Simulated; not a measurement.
# GeN4H2, r2SCAN: a self-consistent calculation at fixed positions

Program: an electronic-structure code (development build), plane waves with its own PAW datasets. The system is an isolated atom, molecule or cluster in a periodic box.

## Input

Lengths are in Å, energies in eV and positions fractional. Keys for the starting density, mixing and convergence are left out.

```yaml
crystal:
  lattice:
    - [13.351936, 0.0, 0.0]
    - [0.0, 13.883648, 0.0]
    - [0.0, 0.0, 13.434249]
  atoms:
    - { symbol: Ge, position: [0.499467341, 0.500265307, 0.502903061] }
    - { symbol: "N", position: [0.584218264, 0.537978415, 0.579412427] }
    - { symbol: "N", position: [0.431976067, 0.600141756, 0.518135592] }
    - { symbol: "N", position: [0.415781736, 0.46061929, 0.421460488] }
    - { symbol: "N", position: [0.560272457, 0.399858244, 0.488162732] }
    - { symbol: H, position: [0.445540819, 0.445548302, 0.586765809] }
    - { symbol: H, position: [0.558203957, 0.546129108, 0.413234191] }
kpoints:
  mp_grid: { grid: [1, 1, 1], shift: [0.0, 0.0, 0.0] }
magnetization:
  spin_polarized: false
scf:
  occupations: { method: gaussian, width: 0.0274 }
  lower_state_search: "off"
hamiltonian:
  pseudopotentials: { kind: paw }
  xc: r2scan
basis:
  ecutwfc: 500
```

## Result

- Free energy: -5846.5686 eV per cell, -835.2241 eV per atom (its zero depends on the PAW datasets)
- Energy extrapolated to zero smearing: -5846.5538 eV per cell
- Valence electrons: 36
- k-points at the start of the run: 1
- Spin: not polarised

Electrons near each atom are the smooth valence density's integral over a sphere (radii in Å: Ge 1.40, N 1.02, H 0.66). The spheres may overlap, only waves up to 11 Å⁻¹ are summed, and the values aren't ionic charges.

| Atom | Electrons |
|---|---|
| Ge 1 | 16.77 |
| N 2 | 4.61 |
| N 3 | 4.53 |
| N 4 | 4.54 |
| N 5 | 4.59 |
| H 6 | 0.60 |
| H 7 | 0.59 |

Long-wave Fourier components of the smooth valence density, as its integral over the cell times exp(-iG·r), in electrons:

| h k l | d, Å | Re | Im |
|---|---|---|---|
| 0 1 0 | 13.884 | -32.9 | -0.05 |
| 0 0 1 | 13.434 | -33.6 | 0.47 |
| 1 0 0 | 13.352 | -32.8 | -0.24 |
| 0 1 1 | 9.654 | 29.4 | -0.36 |
| 0 1 -1 | 9.654 | 32.1 | 0.47 |
| 1 1 0 | 9.624 | 31.0 | 0.31 |
| 1 -1 0 | 9.624 | 29.2 | 0.07 |
| 1 0 1 | 9.470 | 29.1 | -0.20 |
| 1 0 -1 | 9.470 | 32.4 | 0.66 |
| 1 1 1 | 7.824 | -26.4 | 0.14 |
| 1 1 -1 | 7.824 | -32.0 | -0.74 |
| 1 -1 1 | 7.824 | -26.7 | 0.25 |
| 1 -1 -1 | 7.824 | -27.7 | -0.38 |
| 0 2 0 | 6.942 | 25.1 | 0.06 |

This state isn't known to be the ground state.
